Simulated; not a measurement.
# Si2SmHg2, PBE +U: a self-consistent calculation at fixed positions

Program: an electronic-structure code (development build), plane waves with its own PAW datasets. The cell is a known structure type with other elements put in, at an estimated volume. It was generated, and needn't be a real material.

## Input

Lengths are in Å, energies in eV and positions fractional. Keys for the starting density, mixing and convergence are left out.

```yaml
crystal:
  lattice:
    - [0.0, 4.284213, 0.0]
    - [4.284213, 0.0, 0.0]
    - [2.142107, 2.142107, -5.492713]
  atoms:
    - { symbol: Si, position: [0.378, 0.378, 0.244] }
    - { symbol: Si, position: [0.622, 0.622, 0.756] }
    - { symbol: Sm, position: [0.0, 0.0, 0.0] }
    - { symbol: Hg, position: [0.75, 0.25, 0.5] }
    - { symbol: Hg, position: [0.25, 0.75, 0.5] }
kpoints:
  mp_grid: { grid: [5, 5, 4], shift: [0.5, 0.5, 0.0] }
magnetization:
  spin_polarized: false
scf:
  occupations: { method: fermi_dirac }
hamiltonian:
  pseudopotentials: { kind: paw }
  xc: pbe
  hubbard:
    projectors: all-electron-ortho-atomic
    sites: [{ species: Hg, l: d, u_eff: 6.11 }]
basis:
  ecutwfc: 420
```

## Result

- Free energy: -37137.5921 eV per cell, -7427.5184 eV per atom (its zero depends on the PAW datasets)
- Energy extrapolated to zero smearing: -37137.1804 eV per cell
- Valence electrons: 64
- k-points at the start of the run: 33
- Spin: not polarised

Electrons near each atom are the smooth valence density's integral over a sphere (radii in Å: Si 1.40, Sm 1.40, Hg 1.40). The spheres may overlap, only waves up to 11 Å⁻¹ are summed, and the values aren't ionic charges.

| Atom | Electrons |
|---|---|
| Si 1 | 3.44 |
| Si 2 | 3.44 |
| Sm 3 | 13.67 |
| Hg 4 | 18.93 |
| Hg 5 | 18.93 |

Eigenvalues of the Hubbard occupation matrices (for one spin):

- Hg 4 5d: 0.98 0.98 0.98 0.99 1.00
- Hg 5 5d: 0.98 0.98 0.98 0.99 1.00

Long-wave Fourier components of the smooth valence density, as its integral over the cell times exp(-iG·r), in electrons:

| h k l | d, Å | Re | Im |
|---|---|---|---|
| 0 0 1 | 5.493 | -21.1 | 0.00 |
| 0 1 0 | 3.991 | 8.05 | 0.00 |
| 1 0 0 | 3.991 | 8.05 | 0.00 |
| 0 1 1 | 3.991 | 8.05 | 0.00 |
| 1 0 1 | 3.991 | 8.05 | 0.00 |
| 1 -1 0 | 3.029 | -14.4 | 0.00 |
| 1 1 1 | 3.029 | -14.4 | 0.00 |
| 0 1 -1 | 2.784 | 9.14 | 0.00 |
| 1 0 -1 | 2.784 | 9.14 | 0.00 |
| 0 1 2 | 2.784 | 9.14 | 0.00 |
| 1 0 2 | 2.784 | 9.14 | 0.00 |
| 0 0 2 | 2.746 | 29.4 | 0.00 |
| 1 1 0 | 2.653 | 30.0 | 0.00 |
| 1 1 2 | 2.653 | 30.0 | 0.00 |

This state isn't known to be the ground state.
